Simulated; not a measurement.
# Bi2I6, PBEsol with spin-orbit coupling: a self-consistent calculation at fixed positions

Program: an electronic-structure code (development build), plane waves with its own PAW datasets. The cell is strained, with displaced atoms. It was generated, and needn't be a real material.

## Input

Lengths are in Å, energies in eV and positions fractional. Keys for the starting density, mixing and convergence are left out.

```yaml
crystal:
  lattice:
    - [3.88975, 6.353985, 0.100816]
    - [-3.831869, 6.320567, 0.119033]
    - [-0.036032, -4.108222, 6.898422]
  atoms:
    - { symbol: Bi, position: [0.173305, 0.143547, 0.511195] }
    - { symbol: Bi, position: [0.805369, 0.866033, 0.498256] }
    - { symbol: I, position: [0.386654, 0.107104, 0.219368] }
    - { symbol: I, position: [0.7622, 0.443223, 0.244476] }
    - { symbol: I, position: [0.086299, 0.750775, 0.253332] }
    - { symbol: I, position: [0.566004, 0.922221, 0.752211] }
    - { symbol: I, position: [0.294071, 0.571377, 0.798518] }
    - { symbol: I, position: [0.944111, 0.229182, 0.770397] }
kpoints:
  mp_grid: { grid: [3, 3, 3], shift: [0.5, 0.0, 0.0] }
magnetization:
  noncollinear: true
  spin_orbit: true
scf:
  occupations: { method: fermi_dirac }
hamiltonian:
  pseudopotentials: { kind: paw_fr }
  xc: pbesol
basis:
  ecutwfc: 420
```

## Result

- Free energy: -69179.8026 eV per cell, -8647.4753 eV per atom (its zero depends on the PAW datasets)
- Energy extrapolated to zero smearing: -69179.8001 eV per cell
- Valence electrons: 132
- k-points at the start of the run: 14
- Spin: spinor wavefunctions, with every site's spin moment under 0.01 μB

Electrons near each atom are the smooth valence density's integral over a sphere (radii in Å: Bi 1.40, I 1.40). The spheres may overlap, only waves up to 11 Å⁻¹ are summed, and the values aren't ionic charges.

| Atom | Electrons |
|---|---|
| Bi 1 | 12.71 |
| Bi 2 | 12.68 |
| I 3 | 15.02 |
| I 4 | 15.06 |
| I 5 | 15.06 |
| I 6 | 15.07 |
| I 7 | 15.02 |
| I 8 | 15.08 |

Long-wave Fourier components of the smooth valence density, as the integral over the cell of the density times exp(-iG·r), in electrons:

| h k l | d, Å | Re | Im |
|---|---|---|---|
| 0 0 1 | 6.969 | -15.9 | 0.22 |
| 1 0 0 | 6.336 | 8.89 | -5.18 |
| 0 1 0 | 6.305 | 15.3 | -1.36 |
| 1 1 -1 | 6.006 | 9.43 | -2.74 |
| 1 0 -1 | 5.559 | -12.7 | 0.63 |
| 0 1 -1 | 5.507 | -19.7 | -6.43 |
| 1 1 0 | 5.501 | -11.4 | -5.43 |
| 0 1 1 | 4.134 | -12.2 | 2.92 |
| 1 0 1 | 4.129 | -8.87 | -9.78 |
| 1 1 -2 | 3.966 | -1.55 | -5.48 |
| 1 -1 0 | 3.861 | -7.07 | 1.73 |
| 2 1 -1 | 3.719 | -13.3 | 4.56 |
| 1 2 -1 | 3.691 | -28.2 | 3.39 |
| 1 1 1 | 3.546 | 10.3 | 3.95 |

This state isn't known to be the ground state.
